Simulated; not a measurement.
# Sn4Hf4Pd4, a composed functional: a self-consistent calculation at fixed positions

Program: an electronic-structure code (development build), plane waves with its own PAW datasets. The cell is disordered. It was generated, and needn't be a real material.

## Input

Lengths are in Å, energies in eV and positions fractional. Keys for the starting density, mixing and convergence are left out.

```yaml
crystal:
  lattice:
    - [6.524202, -0.090572, 0.432857]
    - [1.751981, 5.684584, -1.375656]
    - [1.206829, 4.306966, 5.82671]
  atoms:
    - { symbol: Sn, position: [0.845258, 0.783882, 0.072727] }
    - { symbol: Sn, position: [0.191945, 0.819498, 0.271774] }
    - { symbol: Sn, position: [0.987106, 0.187038, 0.987525] }
    - { symbol: Sn, position: [0.244205, 0.183791, 0.34089] }
    - { symbol: Hf, position: [0.366907, 0.386918, 0.576546] }
    - { symbol: Hf, position: [0.749023, 0.699156, 0.735085] }
    - { symbol: Hf, position: [0.612928, 0.403418, 0.175573] }
    - { symbol: Hf, position: [0.235401, 0.530783, 0.936801] }
    - { symbol: Pd, position: [0.774368, 0.15779, 0.73259] }
    - { symbol: Pd, position: [0.377105, 0.944184, 0.905768] }
    - { symbol: Pd, position: [0.562505, 0.806109, 0.380864] }
    - { symbol: Pd, position: [0.941007, 0.503666, 0.438585] }
kpoints:
  mp_grid: { grid: [3, 4, 3], shift: [0.0, 0.0, 0.5] }
magnetization:
  spin_polarized: false
scf:
  occupations: { method: fermi_dirac }
  lower_state_search: "off"
hamiltonian:
  pseudopotentials: { kind: paw }
  xc: { exchange: r2scan, correlation: pbesol }
basis:
  ecutwfc: 500
```

## Result

- Free energy: -115145.0699 eV per cell, -9595.4225 eV per atom (its zero depends on the PAW datasets)
- Energy extrapolated to zero smearing: -115144.9390 eV per cell
- Valence electrons: 232
- k-points at the start of the run: 19
- Spin: not polarised

Electrons near each atom are the smooth valence density's integral over a sphere (radii in Å: Sn 1.40, Hf 1.40, Pd 1.40). The spheres may overlap, only waves up to 11 Å⁻¹ are summed, and the values aren't ionic charges.

| Atom | Electrons |
|---|---|
| Sn 1 | 12.64 |
| Sn 2 | 12.65 |
| Sn 3 | 12.65 |
| Sn 4 | 12.60 |
| Hf 5 | 23.96 |
| Hf 6 | 23.78 |
| Hf 7 | 23.95 |
| Hf 8 | 23.96 |
| Pd 9 | 17.40 |
| Pd 10 | 17.45 |
| Pd 11 | 17.47 |
| Pd 12 | 17.56 |

Long-wave Fourier components of the smooth valence density, as the integral over the cell of the density times exp(-iG·r), in electrons:

| h k l | d, Å | Re | Im |
|---|---|---|---|
| 0 0 1 | 6.641 | 8.85 | 3.65 |
| 1 0 0 | 6.275 | -16.8 | 2.30 |
| 0 1 0 | 5.452 | -35.4 | 5.94 |
| 0 1 1 | 5.327 | 12.0 | 10.3 |
| 1 0 1 | 4.848 | -0.65 | -1.49 |
| 1 1 1 | 4.778 | 6.95 | -13.8 |
| 1 1 0 | 4.577 | -14.6 | 3.21 |
| 1 0 -1 | 4.319 | 21.4 | -7.41 |
| 1 -1 0 | 3.770 | 17.6 | 3.17 |
| 0 1 -1 | 3.595 | 10.6 | 4.22 |
| 1 -1 -1 | 3.593 | 17.0 | 1.36 |
| 0 1 2 | 3.488 | -41.4 | 11.0 |
| 1 1 2 | 3.425 | 14.1 | -19.2 |
| 0 0 2 | 3.321 | -0.97 | 15.0 |

This state isn't known to be the ground state.
